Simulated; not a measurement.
# AuTb2Si4Al5, r2SCAN: a self-consistent calculation at fixed positions

Program: an electronic-structure code (development build), plane waves with its own PAW datasets. The cell is a crystal's, with a point defect. It was generated, and needn't be a real material.

## Input

Lengths are in Å, energies in eV and positions fractional. Keys for the starting density, mixing and convergence are left out.

```yaml
crystal:
  lattice:
    - [2.081445, 3.721097, 0.018231]
    - [-2.069876, 3.714418, -0.003998]
    - [0.0855, -2.445471, 16.981398]
  atoms:
    - { symbol: Au, position: [0.0268, 0.002272, 0.000375] }
    - { symbol: Tb, position: [0.42257, 0.462328, 0.311076] }
    - { symbol: Tb, position: [0.556833, 0.588511, 0.695997] }
    - { symbol: Si, position: [0.133283, 0.11066, 0.388602] }
    - { symbol: Si, position: [0.802957, 0.933501, 0.578937] }
    - { symbol: Al, position: [0.656061, 0.663824, 0.047302] }
    - { symbol: Al, position: [0.329637, 0.301739, 0.95313] }
    - { symbol: Al, position: [0.137319, 0.233913, 0.569827] }
    - { symbol: Si, position: [0.660666, 0.78346, 0.208284] }
    - { symbol: Si, position: [0.267217, 0.311258, 0.79564] }
    - { symbol: Al, position: [0.086789, 0.016359, 0.15475] }
    - { symbol: Al, position: [0.005942, 0.963775, 0.840935] }
kpoints:
  mp_grid: { grid: [5, 5, 1], shift: [0.0, 0.0, 0.5] }
magnetization:
  spin_polarized: false
scf:
  occupations: { method: fermi_dirac }
  lower_state_search: standard
hamiltonian:
  pseudopotentials: { kind: paw }
  xc: r2scan
basis:
  ecutwfc: 500
```

## Result

- Free energy: -38325.5545 eV per cell, -3193.7962 eV per atom (its zero depends on the PAW datasets)
- Energy extrapolated to zero smearing: -38325.3859 eV per cell
- Valence electrons: 88
- k-points at the start of the run: 13
- Spin: not polarised

Electrons near each atom are the smooth valence density's integral over a sphere (radii in Å: Au 1.40, Tb 1.40, Si 1.40, Al 1.40). The spheres may overlap, only waves up to 11 Å⁻¹ are summed, and the values aren't ionic charges.

| Atom | Electrons |
|---|---|
| Au 1 | 18.30 |
| Tb 2 | 16.90 |
| Tb 3 | 16.80 |
| Si 4 | 3.09 |
| Si 5 | 3.36 |
| Al 6 | 2.28 |
| Al 7 | 2.20 |
| Al 8 | 2.15 |
| Si 9 | 3.43 |
| Si 10 | 3.46 |
| Al 11 | 2.13 |
| Al 12 | 2.08 |

Long-wave Fourier components of the smooth valence density, as its integral over the cell times exp(-iG·r), in electrons:

| h k l | d, Å | Re | Im |
|---|---|---|---|
| 0 0 1 | 16.985 | 7.26 | 0.81 |
| 0 0 2 | 8.493 | -8.18 | -0.16 |
| 0 0 3 | 5.662 | 40.0 | 0.15 |
| 0 0 4 | 4.246 | 16.4 | -3.17 |
| 1 1 -1 | 3.707 | -7.09 | -0.47 |
| 1 1 0 | 3.681 | 28.1 | -5.17 |
| 1 0 0 | 3.623 | -8.73 | -4.93 |
| 0 1 0 | 3.609 | -6.67 | 2.53 |
| 1 0 -1 | 3.587 | 27.6 | -1.69 |
| 0 1 -1 | 3.587 | 26.2 | -0.74 |
| 1 1 -2 | 3.565 | 12.8 | -2.90 |
| 1 0 1 | 3.501 | 11.2 | -2.01 |
| 1 1 1 | 3.497 | 20.2 | -3.95 |
| 0 1 1 | 3.475 | 12.7 | -0.15 |

This state isn't known to be the ground state.
